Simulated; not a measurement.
# Cu2C2O6, a composed functional: a self-consistent calculation at fixed positions

Program: an electronic-structure code (development build), plane waves with its own PAW datasets. The cell matches entry 9000104 of the Crystallography Open Database, at 1.009 times its volume per atom.

## Input

Lengths are in Å, energies in eV and positions fractional. Keys for the starting density, mixing and convergence are left out.

```yaml
crystal:
  lattice:
    - [4.810474, 0.0, 0.0]
    - [-2.405237, 4.165995, 0.0]
    - [0.0, -2.777327, 5.175573]
  atoms:
    - { symbol: Cu, position: [0.0, 0.0, 0.0] }
    - { symbol: Cu, position: [0.5, 0.0, 0.5] }
    - { symbol: C, position: [0.25, 0.5, 0.75] }
    - { symbol: C, position: [0.75, 0.5, 0.25] }
    - { symbol: O, position: [0.5181, 0.5, 0.75] }
    - { symbol: O, position: [0.25, 0.7681, 0.75] }
    - { symbol: O, position: [0.9819, 0.2319, 0.75] }
    - { symbol: O, position: [0.4819, 0.5, 0.25] }
    - { symbol: O, position: [0.75, 0.2319, 0.25] }
    - { symbol: O, position: [0.0181, 0.7681, 0.25] }
kpoints:
  mp_grid: { grid: [5, 5, 4], shift: [0.0, 0.5, 0.5] }
magnetization:
  spin_polarized: false
scf:
  occupations: { method: fermi_dirac }
  lower_state_search: "off"
hamiltonian:
  pseudopotentials: { kind: paw }
  xc: { exchange: { b88: 0.59, pbe: 0.41 }, correlation: pbesol }
basis:
  ecutwfc: 420
```

## Result

- Free energy: -17186.8744 eV per cell, -1718.6874 eV per atom (its zero depends on the PAW datasets)
- Energy extrapolated to zero smearing: -17186.7686 eV per cell
- Valence electrons: 82
- k-points at the start of the run: 30
- Spin: not polarised

Electrons near each atom are the smooth valence density's integral over a sphere (radii in Å: Cu 1.40, C 1.06, O 0.95). The spheres may overlap, only waves up to 11 Å⁻¹ are summed, and the values aren't ionic charges.

| Atom | Electrons |
|---|---|
| Cu 1 | 18.20 |
| Cu 2 | 18.20 |
| C 3 | 5.91 |
| C 4 | 5.91 |
| O 5 | 5.90 |
| O 6 | 5.90 |
| O 7 | 5.90 |
| O 8 | 5.90 |
| O 9 | 5.90 |
| O 10 | 5.90 |

Long-wave Fourier components of the smooth valence density, as the integral over the cell of the density times exp(-iG·r), in electrons:

| h k l | d, Å | Re | Im |
|---|---|---|---|
| 0 1 0 | 3.671 | 18.7 | 0.00 |
| 1 0 -1 | 3.671 | 18.7 | 0.00 |
| 1 -1 1 | 3.671 | 18.7 | 0.00 |
| 1 0 1 | 2.840 | 38.5 | 0.00 |
| 1 -1 -1 | 2.840 | 38.5 | 0.00 |
| 0 1 -2 | 2.840 | 38.5 | 0.00 |
| 0 0 2 | 2.588 | -0.35 | 0.00 |
| 1 1 -1 | 2.405 | 19.9 | 0.00 |
| 1 -2 1 | 2.405 | 19.9 | 0.00 |
| 2 -1 0 | 2.405 | 19.9 | 0.00 |
| 1 1 0 | 2.181 | 14.9 | 0.00 |
| 1 1 -2 | 2.181 | -14.9 | 0.00 |
| 1 -2 0 | 2.181 | -14.9 | 0.00 |
| 1 -2 2 | 2.181 | 14.9 | 0.00 |

This state isn't known to be the ground state.
